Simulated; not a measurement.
# Ba2Cu2Sb2F2, PBE +U with spin-orbit coupling: a self-consistent calculation at fixed positions

Program: an electronic-structure code (development build), plane waves with its own PAW datasets. The cell is a known structure type with other elements put in, at an estimated volume. It was generated, and needn't be a real material.

## Input

Lengths are in Å, energies in eV and positions fractional. Keys for the starting density, mixing and convergence are left out.

```yaml
crystal:
  lattice:
    - [4.456774, 0.0, 0.0]
    - [0.0, 4.456774, 0.0]
    - [0.0, 0.0, 9.479599]
  atoms:
    - { symbol: Ba, position: [0.25, 0.25, 0.35865] }
    - { symbol: Ba, position: [0.75, 0.75, 0.64135] }
    - { symbol: Cu, position: [0.25, 0.75, 0.0], spin: 1, spin_axis: [0.0, 0.0, 1.0] }
    - { symbol: Cu, position: [0.75, 0.25, 0.0], spin: 1, spin_axis: [0.0, 0.0, 1.0] }
    - { symbol: Sb, position: [0.25, 0.25, 0.81486] }
    - { symbol: Sb, position: [0.75, 0.75, 0.18514] }
    - { symbol: F, position: [0.25, 0.75, 0.5] }
    - { symbol: F, position: [0.75, 0.25, 0.5] }
kpoints:
  mp_grid: { grid: [4, 4, 2], shift: [0.0, 0.0, 0.0] }
magnetization:
  noncollinear: true
  spin_orbit: true
scf:
  occupations: { method: fermi_dirac }
hamiltonian:
  pseudopotentials: { kind: paw_fr }
  xc: pbe
  hubbard:
    sites: [{ species: Cu, l: d, u_eff: 4.91 }]
    projectors: all-electron-ortho-atomic
basis:
  ecutwfc: 420
```

## Result

- Free energy: -39756.7017 eV per cell, -4969.5877 eV per atom (its zero depends on the PAW datasets)
- Energy extrapolated to zero smearing: -39756.6316 eV per cell
- Valence electrons: 102
- k-points at the start of the run: 12
- Spin: spinor wavefunctions, with every site's spin moment under 0.01 μB

Electrons near each atom are the smooth valence density's integral over a sphere (radii in Å: Ba 1.40, Cu 1.40, Sb 1.40, F 0.96). The spheres may overlap, only waves up to 11 Å⁻¹ are summed, and the values aren't ionic charges.

| Atom | Electrons |
|---|---|
| Ba 1 | 7.39 |
| Ba 2 | 7.39 |
| Cu 3 | 18.28 |
| Cu 4 | 18.28 |
| Sb 5 | 13.06 |
| Sb 6 | 13.06 |
| F 7 | 6.71 |
| F 8 | 6.71 |

Eigenvalues of the Hubbard occupation matrices (spin and orbital together):

- Cu 3 3d: 0.98 0.98 0.98 0.98 0.99 0.99 0.99 0.99 0.99 0.99
- Cu 4 3d: 0.98 0.98 0.98 0.98 0.99 0.99 0.99 0.99 0.99 0.99

Long-wave Fourier components of the smooth valence density, as its integral over the cell times exp(-iG·r), in electrons:

| h k l | d, Å | Re | Im |
|---|---|---|---|
| 0 0 1 | 9.480 | 23.3 | 0.00 |
| 0 0 2 | 4.740 | 27.9 | 0.00 |
| 0 1 1 | 4.033 | 11.9 | 0.00 |
| 0 1 -1 | 4.033 | -11.9 | 0.00 |
| 1 0 1 | 4.033 | 11.9 | 0.00 |
| 1 0 -1 | 4.033 | -11.9 | 0.00 |
| 0 1 2 | 3.247 | 21.4 | 0.00 |
| 0 1 -2 | 3.247 | -21.4 | 0.00 |
| 1 0 2 | 3.247 | 21.4 | 0.00 |
| 1 0 -2 | 3.247 | -21.4 | 0.00 |
| 0 0 3 | 3.160 | 7.84 | 0.00 |
| 1 1 0 | 3.151 | 15.2 | 0.00 |
| 1 -1 0 | 3.151 | -15.2 | 0.00 |
| 1 1 1 | 2.990 | 15.4 | 0.00 |

This state isn't known to be the ground state.
